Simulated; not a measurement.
# Fe2O6Sr2, PBE +U: a self-consistent calculation at fixed positions

Program: an electronic-structure code (development build), plane waves with its own PAW datasets. The cell is a known structure type with other elements put in, at an estimated volume. It was generated, and needn't be a real material.

## Input

Lengths are in Å, energies in eV and positions fractional. Keys for the starting density, mixing and convergence are left out.

```yaml
crystal:
  lattice:
    - [3.83980297, 0.0, 0.0]
    - [0.0, 3.83980297, 0.0]
    - [0.0, 0.0, 7.67960593]
  atoms:
    - { symbol: Fe, position: [0.0, 0.0, 0.0], spin: 4.0 }
    - { symbol: Fe, position: [0.0, 0.0, 0.5], spin: 4.0 }
    - { symbol: O, position: [0.5, 0.0, 0.0] }
    - { symbol: O, position: [0.5, 0.0, 0.5] }
    - { symbol: O, position: [0.0, 0.5, 0.0] }
    - { symbol: O, position: [0.0, 0.5, 0.5] }
    - { symbol: O, position: [0.0, 0.0, 0.25] }
    - { symbol: O, position: [0.0, 0.0, 0.75] }
    - { symbol: Sr, position: [0.5, 0.5, 0.25] }
    - { symbol: Sr, position: [0.5, 0.5, 0.75] }
kpoints:
  mp_grid: { grid: [5, 5, 3], shift: [0.0, 0.0, 0.0] }
magnetization:
  spin_polarized: true
scf:
  occupations: { method: fermi_dirac }
hamiltonian:
  pseudopotentials: { kind: paw }
  xc: pbe
  hubbard:
    sites: [{ species: Fe, l: d, u_eff: 1.65 }]
    projectors: all-electron-ortho-atomic
basis:
  ecutwfc: 420
```

## Result

- Free energy: -19456.7524 eV per cell, -1945.6752 eV per atom (its zero depends on the PAW datasets)
- Energy extrapolated to zero smearing: -19456.7186 eV per cell
- Valence electrons: 88
- k-points at the start of the run: 38 (the crystal's symmetry wasn't imposed)
- Spin: collinear
- Total spin moment of the cell: about 7.6 μB

Electrons near each atom are the smooth valence density's integral over a sphere (radii in Å: Fe 1.40, O 0.95, Sr 1.40). The spheres may overlap, only waves up to 11 Å⁻¹ are summed, and the values aren't ionic charges. The spin moments are the program's own, from other spheres that don't overlap.

| Atom | Electrons | Spin moment, μB |
|---|---|---|
| Fe 1 | 16.65 | 3.04 |
| Fe 2 | 16.65 | 3.04 |
| O 3 | 5.68 | 0.13 |
| O 4 | 5.68 | 0.13 |
| O 5 | 5.68 | 0.13 |
| O 6 | 5.68 | 0.13 |
| O 7 | 5.69 | 0.14 |
| O 8 | 5.69 | 0.14 |
| Sr 9 | 8.07 | 0.01 |
| Sr 10 | 8.07 | 0.01 |

Long-wave Fourier components of the smooth valence density, as its integral over the cell times exp(-iG·r), in electrons:

| h k l | d, Å | Re | Im |
|---|---|---|---|
| 0 1 0 | 3.840 | 23.3 | 0.00 |
| 1 0 0 | 3.840 | 23.3 | 0.00 |
| 0 0 2 | 3.840 | 23.2 | 0.00 |
| 1 1 0 | 2.715 | 20.8 | 0.00 |
| 1 -1 0 | 2.715 | 20.8 | 0.00 |
| 0 1 2 | 2.715 | 20.8 | 0.00 |
| 0 1 -2 | 2.715 | 20.8 | 0.00 |
| 1 0 2 | 2.715 | 20.8 | 0.00 |
| 1 0 -2 | 2.715 | 20.8 | 0.00 |
| 1 1 2 | 2.217 | -8.27 | 0.00 |
| 1 1 -2 | 2.217 | -8.27 | 0.00 |
| 1 -1 2 | 2.217 | -8.27 | 0.00 |
| 1 -1 -2 | 2.217 | -8.27 | 0.00 |
| 0 2 0 | 1.920 | 37.1 | 0.00 |

This state isn't known to be the ground state.
